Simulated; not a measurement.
# Hg2SbS4, PBE: a self-consistent calculation at fixed positions

Program: an electronic-structure code (development build), plane waves with its own PAW datasets. The cell is a known structure type with other elements put in, at an estimated volume. It was generated, and needn't be a real material.

## Input

Lengths are in Å, energies in eV and positions fractional. Keys for the starting density, mixing and convergence are left out.

```yaml
crystal:
  lattice:
    - [0.0, 5.546692, 0.0]
    - [5.546692, 0.0, 0.0]
    - [2.773346, 2.773346, -5.498195]
  atoms:
    - { symbol: Hg, position: [0.25, 0.75, 0.5] }
    - { symbol: Sb, position: [0.75, 0.25, 0.5] }
    - { symbol: S, position: [0.8816, 0.3103, 0.7628] }
    - { symbol: S, position: [0.6897, 0.6444, 0.2372] }
    - { symbol: S, position: [0.3556, 0.9269, 0.7628] }
    - { symbol: S, position: [0.0731, 0.1184, 0.2372] }
    - { symbol: Hg, position: [0.5, 0.5, 0.0] }
kpoints:
  mp_grid: { grid: [4, 4, 4], shift: [0.0, 0.0, 0.0] }
magnetization:
  spin_polarized: false
scf:
  occupations: { method: fermi_dirac }
  lower_state_search: "off"
hamiltonian:
  pseudopotentials: { kind: paw }
  xc: pbe
basis:
  ecutwfc: 420
```

## Result

- Free energy: -37718.8979 eV per cell, -5388.4140 eV per atom (its zero depends on the PAW datasets)
- Energy extrapolated to zero smearing: -37718.8491 eV per cell
- Valence electrons: 79
- k-points at the start of the run: 14
- Spin: not polarised

Electrons near each atom are the smooth valence density's integral over a sphere (radii in Å: Hg 1.40, Sb 1.40, S 1.32). The spheres may overlap, only waves up to 11 Å⁻¹ are summed, and the values aren't ionic charges.

| Atom | Electrons |
|---|---|
| Hg 1 | 18.58 |
| Sb 2 | 13.47 |
| S 3 | 5.36 |
| S 4 | 5.36 |
| S 5 | 5.36 |
| S 6 | 5.36 |
| Hg 7 | 18.57 |

Long-wave Fourier components of the smooth valence density, as its integral over the cell times exp(-iG·r), in electrons:

| h k l | d, Å | Re | Im |
|---|---|---|---|
| 0 0 1 | 5.498 | -10.8 | 0.00 |
| 0 1 0 | 4.952 | -13.6 | 3.03 |
| 0 1 1 | 4.952 | -13.6 | -3.03 |
| 1 0 0 | 4.952 | -13.6 | -3.03 |
| 1 0 1 | 4.952 | -13.6 | 3.03 |
| 1 1 1 | 3.922 | -10.0 | 0.00 |
| 1 -1 0 | 3.922 | -10.0 | 0.00 |
| 1 1 0 | 3.193 | 35.5 | -10.8 |
| 1 1 2 | 3.193 | 35.5 | 10.8 |
| 1 -1 1 | 3.193 | 35.5 | -10.8 |
| 1 -1 -1 | 3.193 | 35.5 | 10.8 |
| 0 1 2 | 3.058 | -14.1 | 5.02 |
| 0 1 -1 | 3.058 | -14.1 | -5.02 |
| 1 0 2 | 3.058 | -14.1 | -5.02 |

This state isn't known to be the ground state.
